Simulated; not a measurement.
# Al8Te3N4, RPBE: a self-consistent calculation at fixed positions

Program: an electronic-structure code (development build), plane waves with its own PAW datasets. The cell is a slab in vacuum. It was generated, and needn't be a real material.

## Input

Lengths are in Å, energies in eV and positions fractional. Keys for the starting density, mixing and convergence are left out.

```yaml
crystal:
  lattice:
    - [3.74545, 0.0, 0.0]
    - [-0.815475, -20.626854, 0.0]
    - [0.0, 0.0, 15.810118]
  atoms:
    - { symbol: Al, position: [0.628085, 0.044929, 0.125432] }
    - { symbol: Al, position: [0.104508, 0.669471, 0.142017] }
    - { symbol: Te, position: [0.142849, 0.549057, 0.121429] }
    - { symbol: Al, position: [0.129715, 0.808703, 0.025891] }
    - { symbol: Al, position: [0.097865, 0.185554, 0.078314] }
    - { symbol: "N", position: [0.634787, 0.14656, 0.136251] }
    - { symbol: Al, position: [0.639523, 0.537505, 0.197462] }
    - { symbol: Te, position: [0.626884, 0.420644, 0.178053] }
    - { symbol: Al, position: [0.139804, 0.933987, 0.175312] }
    - { symbol: "N", position: [0.135227, 0.822929, 0.156439] }
    - { symbol: Al, position: [0.124642, 0.451658, 0.103344] }
    - { symbol: "N", position: [0.122885, 0.296624, 0.091013] }
    - { symbol: Te, position: [0.119798, 0.993216, 0.053885] }
    - { symbol: "N", position: [0.086587, 0.700762, 0.006842] }
    - { symbol: Al, position: [0.613622, 0.312425, 0.156757] }
kpoints:
  mp_grid: { grid: [5, 1, 1], shift: [0.5, 0.5, 0.0] }
magnetization:
  spin_polarized: false
scf:
  occupations: { method: fermi_dirac }
  lower_state_search: "off"
hamiltonian:
  pseudopotentials: { kind: paw }
  xc: rpbe
basis:
  ecutwfc: 420
```

## Result

- Free energy: -26809.5612 eV per cell, -1787.3041 eV per atom (its zero depends on the PAW datasets)
- Energy extrapolated to zero smearing: -26809.3738 eV per cell
- Valence electrons: 92
- k-points at the start of the run: 3
- Spin: not polarised

Electrons near each atom are the smooth valence density's integral over a sphere (radii in Å: Al 1.40, Te 1.40, N 1.02). The spheres may overlap, only waves up to 11 Å⁻¹ are summed, and the values aren't ionic charges.

| Atom | Electrons |
|---|---|
| Al 1 | 2.27 |
| Al 2 | 1.79 |
| Te 3 | 14.94 |
| Al 4 | 1.76 |
| Al 5 | 1.73 |
| N 6 | 4.57 |
| Al 7 | 2.87 |
| Te 8 | 14.76 |
| Al 9 | 2.00 |
| N 10 | 4.39 |
| Al 11 | 3.30 |
| N 12 | 4.55 |
| Te 13 | 14.51 |
| N 14 | 4.35 |
| Al 15 | 2.19 |

Long-wave Fourier components of the smooth valence density, as its integral over the cell times exp(-iG·r), in electrons:

| h k l | d, Å | Re | Im |
|---|---|---|---|
| 0 1 0 | 20.627 | -11.3 | -1.40 |
| 0 0 1 | 15.810 | 62.9 | -55.9 |
| 0 1 1 | 12.548 | -6.30 | 16.4 |
| 0 1 -1 | 12.548 | 4.15 | -13.7 |
| 0 2 0 | 10.313 | 24.7 | 4.52 |
| 0 2 1 | 8.638 | 22.2 | -18.0 |
| 0 2 -1 | 8.638 | 9.35 | 16.7 |
| 0 0 2 | 7.905 | 6.61 | -63.9 |
| 0 1 2 | 7.381 | 11.2 | 18.0 |
| 0 1 -2 | 7.381 | 22.4 | -5.15 |
| 0 3 0 | 6.876 | 2.33 | -2.98 |
| 0 3 1 | 6.305 | 3.58 | 6.86 |
| 0 3 -1 | 6.305 | 9.93 | -5.50 |
| 0 2 2 | 6.274 | 2.05 | -28.2 |

This state isn't known to be the ground state.
